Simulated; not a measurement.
# ZnI2, a composed functional: a self-consistent calculation at fixed positions

Program: an electronic-structure code (development build), plane waves with its own PAW datasets. The cell matches entry 9009137 of the Crystallography Open Database, at 0.970 times its volume per atom.

## Input

Lengths are in Å, energies in eV and positions fractional. Keys for the starting density, mixing and convergence are left out.

```yaml
crystal:
  lattice:
    - [2.10327011, 1.21432423, 7.09338484]
    - [-2.10327011, 1.21432423, 7.09338484]
    - [0.0, -2.42864847, 7.09338484]
  atoms:
    - { symbol: Zn, position: [0.0, 0.0, 0.0] }
    - { symbol: I, position: [0.25, 0.25, 0.25] }
    - { symbol: I, position: [0.75, 0.75, 0.75] }
kpoints:
  mp_grid: { grid: [5, 5, 5], shift: [0.0, 0.0, 0.0] }
magnetization:
  spin_polarized: false
scf:
  occupations: { method: gaussian, width: 0.0855 }
  lower_state_search: "off"
hamiltonian:
  pseudopotentials: { kind: paw }
  xc: { exchange: { slater: 0.52, rpbe: 0.48 }, correlation: vwn5 }
basis:
  ecutwfc: 420
```

## Result

- Free energy: -18232.0650 eV per cell, -6077.3550 eV per atom (its zero depends on the PAW datasets)
- Energy extrapolated to zero smearing: -18232.0650 eV per cell
- Valence electrons: 46
- k-points at the start of the run: 19
- Spin: not polarised

Electrons near each atom are the smooth valence density's integral over a sphere (radii in Å: Zn 1.40, I 1.40). The spheres may overlap, only waves up to 11 Å⁻¹ are summed, and the values aren't ionic charges.

| Atom | Electrons |
|---|---|
| Zn 1 | 10.80 |
| I 2 | 15.05 |
| I 3 | 15.05 |

Long-wave Fourier components of the smooth valence density, as the integral over the cell of the density times exp(-iG·r), in electrons:

| h k l | d, Å | Re | Im |
|---|---|---|---|
| 1 1 1 | 7.093 | 11.0 | 0.00 |
| 0 0 1 | 3.591 | 9.10 | 0.00 |
| 0 1 0 | 3.591 | 9.10 | 0.00 |
| 1 0 0 | 3.591 | 9.10 | 0.00 |
| 2 2 2 | 3.547 | -14.0 | 0.00 |
| 1 1 0 | 3.447 | -13.6 | 0.00 |
| 1 0 1 | 3.447 | -13.6 | 0.00 |
| 0 1 1 | 3.447 | -13.6 | 0.00 |
| 1 1 2 | 3.006 | 28.6 | 0.00 |
| 2 1 1 | 3.006 | 28.6 | 0.00 |
| 1 2 1 | 3.006 | 28.6 | 0.00 |
| 2 1 2 | 2.768 | 7.93 | 0.00 |
| 2 2 1 | 2.768 | 7.93 | 0.00 |
| 1 2 2 | 2.768 | 7.93 | 0.00 |

This state isn't known to be the ground state.
